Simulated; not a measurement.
# FeO3La, a composed functional: a self-consistent calculation at fixed positions

Program: an electronic-structure code (development build), plane waves with its own PAW datasets. The cell is strained, with displaced atoms. It was generated, and needn't be a real material.

## Input

Lengths are in Å, energies in eV and positions fractional. Keys for the starting density, mixing and convergence are left out.

```yaml
crystal:
  lattice:
    - [3.776777, 0.11922, -0.07192]
    - [0.11922, 4.043666, 0.089704]
    - [-0.07192, 0.089704, 3.942843]
  atoms:
    - { symbol: Fe, position: [0.521642, 0.497251, 0.504862] }
    - { symbol: O, position: [0.482354, 0.478864, 0.949102] }
    - { symbol: O, position: [0.95432, 0.474591, 0.509223] }
    - { symbol: O, position: [0.506684, 0.021808, 0.390409] }
    - { symbol: La, position: [0.082879, 0.974699, 0.00443] }
kpoints:
  mp_grid: { grid: [5, 5, 5], shift: [0.0, 0.0, 0.0] }
magnetization:
  spin_polarized: false
scf:
  occupations: { method: fermi_dirac, width: 0.0158 }
  lower_state_search: "off"
hamiltonian:
  pseudopotentials: { kind: paw }
  xc: { exchange: r2scan, correlation: pbe }
basis:
  ecutwfc: 500
```

## Result

- Free energy: -12458.2826 eV per cell, -2491.6565 eV per atom (its zero depends on the PAW datasets)
- Energy extrapolated to zero smearing: -12458.2795 eV per cell
- Valence electrons: 45
- k-points at the start of the run: 63
- Spin: not polarised

Electrons near each atom are the smooth valence density's integral over a sphere (radii in Å: Fe 1.40, O 0.95, La 1.40). The spheres may overlap, only waves up to 11 Å⁻¹ are summed, and the values aren't ionic charges.

| Atom | Electrons |
|---|---|
| Fe 1 | 17.22 |
| O 2 | 5.80 |
| O 3 | 5.83 |
| O 4 | 5.75 |
| La 5 | 8.21 |

Long-wave Fourier components of the smooth valence density, as the integral over the cell of the density times exp(-iG·r), in electrons:

| h k l | d, Å | Re | Im |
|---|---|---|---|
| 0 1 0 | 4.035 | -12.2 | -1.51 |
| 0 0 1 | 3.938 | -11.2 | -1.15 |
| 1 0 0 | 3.769 | -13.0 | 0.02 |
| 0 1 1 | 2.886 | 11.4 | -3.53 |
| 1 1 0 | 2.844 | 10.3 | -2.67 |
| 1 0 -1 | 2.778 | 8.78 | -6.25 |
| 0 1 -1 | 2.754 | 11.1 | 6.05 |
| 1 -1 0 | 2.673 | 8.82 | -4.65 |
| 1 0 1 | 2.671 | 8.63 | -3.63 |
| 1 1 1 | 2.309 | 2.30 | 5.75 |
| 1 1 -1 | 2.302 | 1.82 | -1.19 |
| 1 -1 -1 | 2.274 | 2.24 | -2.73 |
| 1 -1 1 | 2.153 | 1.49 | 4.11 |
| 0 2 0 | 2.017 | 18.6 | 1.65 |

This state isn't known to be the ground state. Spin polarisation was switched off, and a magnetic state may lie much lower.
